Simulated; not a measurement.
# ReAu2Y, PBE: a self-consistent calculation at fixed positions

Program: an electronic-structure code (development build), plane waves with its own PAW datasets. The cell is a known structure type with other elements put in, then strained and with its atoms displaced. It was generated, and needn't be a real material.

## Input

Lengths are in Å, energies in eV and positions fractional. Keys for the starting density, mixing and convergence are left out.

```yaml
crystal:
  lattice:
    - [0.045099, 3.338887, 3.263781]
    - [3.264658, -0.032152, 3.341032]
    - [3.16285, 3.31433, 0.069656]
  atoms:
    - { symbol: Re, position: [0.99145, 0.998032, 0.999077] }
    - { symbol: Au, position: [0.234833, 0.263459, 0.21147] }
    - { symbol: Au, position: [0.745995, 0.778884, 0.691876] }
    - { symbol: "Y", position: [0.479571, 0.498803, 0.521046] }
kpoints:
  mp_grid: { grid: [5, 5, 5], shift: [0.5, 0.0, 0.5] }
magnetization:
  spin_polarized: false
scf:
  occupations: { method: fermi_dirac }
  lower_state_search: "off"
hamiltonian:
  pseudopotentials: { kind: paw }
  xc: pbe
basis:
  ecutwfc: 420
```

## Result

- Free energy: -41014.0228 eV per cell, -10253.5057 eV per atom (its zero depends on the PAW datasets)
- Energy extrapolated to zero smearing: -41013.9506 eV per cell
- Valence electrons: 64
- k-points at the start of the run: 63
- Spin: not polarised

Electrons near each atom are the smooth valence density's integral over a sphere (radii in Å: Re 1.40, Au 1.40, Y 1.40). The spheres may overlap, only waves up to 11 Å⁻¹ are summed, and the values aren't ionic charges.

| Atom | Electrons |
|---|---|
| Re 1 | 13.57 |
| Au 2 | 18.14 |
| Au 3 | 18.15 |
| Y 4 | 9.26 |

Long-wave Fourier components of the smooth valence density, as its integral over the cell times exp(-iG·r), in electrons:

| h k l | d, Å | Re | Im |
|---|---|---|---|
| 0 1 0 | 3.853 | 4.81 | -0.11 |
| 1 1 1 | 3.803 | 2.83 | 0.58 |
| 1 0 0 | 3.730 | 4.42 | -0.26 |
| 0 0 1 | 3.693 | 1.88 | 0.43 |
| 1 0 1 | 3.342 | -8.73 | -8.63 |
| 1 1 0 | 3.265 | -10.2 | 3.23 |
| 0 1 1 | 3.188 | -9.92 | -4.77 |
| 0 1 -1 | 2.337 | 25.6 | -6.93 |
| 1 2 1 | 2.335 | 27.2 | 2.27 |
| 2 1 1 | 2.334 | 26.5 | 6.31 |
| 1 -1 0 | 2.327 | 26.8 | 4.07 |
| 1 1 2 | 2.287 | 24.1 | 8.78 |
| 1 0 -1 | 2.231 | 24.9 | -2.87 |
| 1 -1 1 | 2.022 | 0.82 | -0.29 |

This state isn't known to be the ground state.
